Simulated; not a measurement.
# SeY, r2SCAN: a self-consistent calculation at fixed positions

Program: an electronic-structure code (development build), plane waves with its own PAW datasets. The cell is a slab in vacuum. It was generated, and needn't be a real material.

## Input

Lengths are in Å, energies in eV and positions fractional. Keys for the starting density, mixing and convergence are left out.

```yaml
crystal:
  lattice:
    - [3.984428, 0.0, 0.0]
    - [-1.977359, 3.62087, 0.0]
    - [0.0, 0.0, 18.84594482]
  atoms:
    - { symbol: Se, position: [0.088858, 0.918786, 0.45102541] }
    - { symbol: "Y", position: [0.795828, 0.231417, 0.54897459] }
kpoints:
  mp_grid: { grid: [5, 5, 1], shift: [0.0, 0.5, 0.0] }
magnetization:
  spin_polarized: false
scf:
  occupations: { method: fermi_dirac, width: 0.1003 }
  lower_state_search: "off"
hamiltonian:
  pseudopotentials: { kind: paw }
  xc: r2scan
efield:
  axis: 3
  dipole_correction: true
  amplitude: 0.163
basis:
  ecutwfc: 500
```

## Result

- Free energy: -9339.1255 eV per cell, -4669.5628 eV per atom (its zero depends on the PAW datasets)
- Energy extrapolated to zero smearing: -9339.0824 eV per cell
- Valence electrons: 27
- k-points at the start of the run: 13
- Spin: not polarised

Electrons near each atom are the smooth valence density's integral over a sphere (radii in Å: Se 1.40, Y 1.40). The spheres may overlap, only waves up to 11 Å⁻¹ are summed, and the values aren't ionic charges.

| Atom | Electrons |
|---|---|
| Se 1 | 14.92 |
| Y 2 | 8.64 |

Long-wave Fourier components of the smooth valence density, as its integral over the cell times exp(-iG·r), in electrons:

| h k l | d, Å | Re | Im |
|---|---|---|---|
| 0 0 1 | 18.846 | -25.3 | -1.62 |
| 0 0 2 | 9.423 | 20.6 | 3.26 |
| 0 0 3 | 6.282 | -14.1 | -4.70 |
| 0 0 4 | 4.712 | 7.23 | 5.65 |
| 0 0 5 | 3.769 | -0.86 | -5.92 |
| 0 1 0 | 3.621 | 11.3 | -0.14 |
| 0 1 1 | 3.556 | -7.18 | -2.84 |
| 0 1 -1 | 3.556 | -14.3 | 3.07 |
| 1 0 0 | 3.497 | 11.8 | -0.63 |
| 1 -1 0 | 3.485 | 0.31 | -8.10 |
| 1 0 1 | 3.438 | -14.7 | -1.91 |
| 1 0 -1 | 3.438 | -7.63 | 3.13 |
| 1 -1 1 | 3.427 | -4.10 | 4.37 |
| 1 -1 -1 | 3.427 | 3.48 | 11.0 |

This state isn't known to be the ground state.
